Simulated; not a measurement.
# In10Ru2, r2SCAN: a self-consistent calculation at fixed positions

Program: an electronic-structure code (development build), plane waves with its own PAW datasets. The cell is a known structure type with other elements put in, at an estimated volume. It was generated, and needn't be a real material.

## Input

Lengths are in Å, energies in eV and positions fractional. Keys for the starting density, mixing and convergence are left out.

```yaml
crystal:
  lattice:
    - [0.0, 7.11042, 0.0]
    - [7.11042, 0.0, 0.0]
    - [3.55521, 3.55521, -5.515317]
  atoms:
    - { symbol: In, position: [0.0, 0.0, 0.0] }
    - { symbol: In, position: [0.5, 0.5, 0.0] }
    - { symbol: Ru, position: [0.25, 0.25, 0.5] }
    - { symbol: Ru, position: [0.75, 0.75, 0.5] }
    - { symbol: In, position: [0.79, 0.29, 0.72] }
    - { symbol: In, position: [0.29, 0.49, 0.72] }
    - { symbol: In, position: [0.49, 0.99, 0.72] }
    - { symbol: In, position: [0.99, 0.79, 0.72] }
    - { symbol: In, position: [0.71, 0.51, 0.28] }
    - { symbol: In, position: [0.21, 0.71, 0.28] }
    - { symbol: In, position: [0.01, 0.21, 0.28] }
    - { symbol: In, position: [0.51, 0.01, 0.28] }
kpoints:
  mp_grid: { grid: [3, 3, 3], shift: [0.0, 0.0, 0.0] }
magnetization:
  spin_polarized: false
scf:
  occupations: { method: fermi_dirac }
  lower_state_search: "off"
hamiltonian:
  pseudopotentials: { kind: paw }
  xc: r2scan
basis:
  ecutwfc: 500
```

## Result

- Free energy: -67900.3279 eV per cell, -5658.3607 eV per atom (its zero depends on the PAW datasets)
- Energy extrapolated to zero smearing: -67900.2022 eV per cell
- Valence electrons: 162
- k-points at the start of the run: 6
- Spin: not polarised

Electrons near each atom are the smooth valence density's integral over a sphere (radii in Å: In 1.40, Ru 1.40). The spheres may overlap, only waves up to 11 Å⁻¹ are summed, and the values aren't ionic charges.

| Atom | Electrons |
|---|---|
| In 1 | 11.53 |
| In 2 | 11.53 |
| Ru 3 | 15.03 |
| Ru 4 | 15.03 |
| In 5 | 11.44 |
| In 6 | 11.44 |
| In 7 | 11.44 |
| In 8 | 11.44 |
| In 9 | 11.44 |
| In 10 | 11.44 |
| In 11 | 11.44 |
| In 12 | 11.44 |

Long-wave Fourier components of the smooth valence density, as its integral over the cell times exp(-iG·r), in electrons:

| h k l | d, Å | Re | Im |
|---|---|---|---|
| 0 0 1 | 5.515 | -22.1 | 0.00 |
| 1 1 1 | 5.028 | 18.7 | 0.00 |
| 1 -1 0 | 5.028 | 18.7 | 0.00 |
| 1 1 0 | 3.716 | -0.60 | 0.00 |
| 1 1 2 | 3.716 | -0.60 | 0.00 |
| 1 -1 1 | 3.716 | -0.60 | 0.00 |
| 1 -1 -1 | 3.716 | -0.60 | 0.00 |
| 0 2 1 | 3.555 | 18.3 | 0.00 |
| 2 0 1 | 3.555 | 18.3 | 0.00 |
| 1 2 1 | 3.055 | 30.1 | 0.00 |
| 1 2 2 | 3.055 | 30.1 | 0.00 |
| 1 -2 0 | 3.055 | -30.1 | 0.00 |
| 1 -2 -1 | 3.055 | -30.1 | 0.00 |
| 2 1 1 | 3.055 | -30.1 | 0.00 |

This state isn't known to be the ground state.
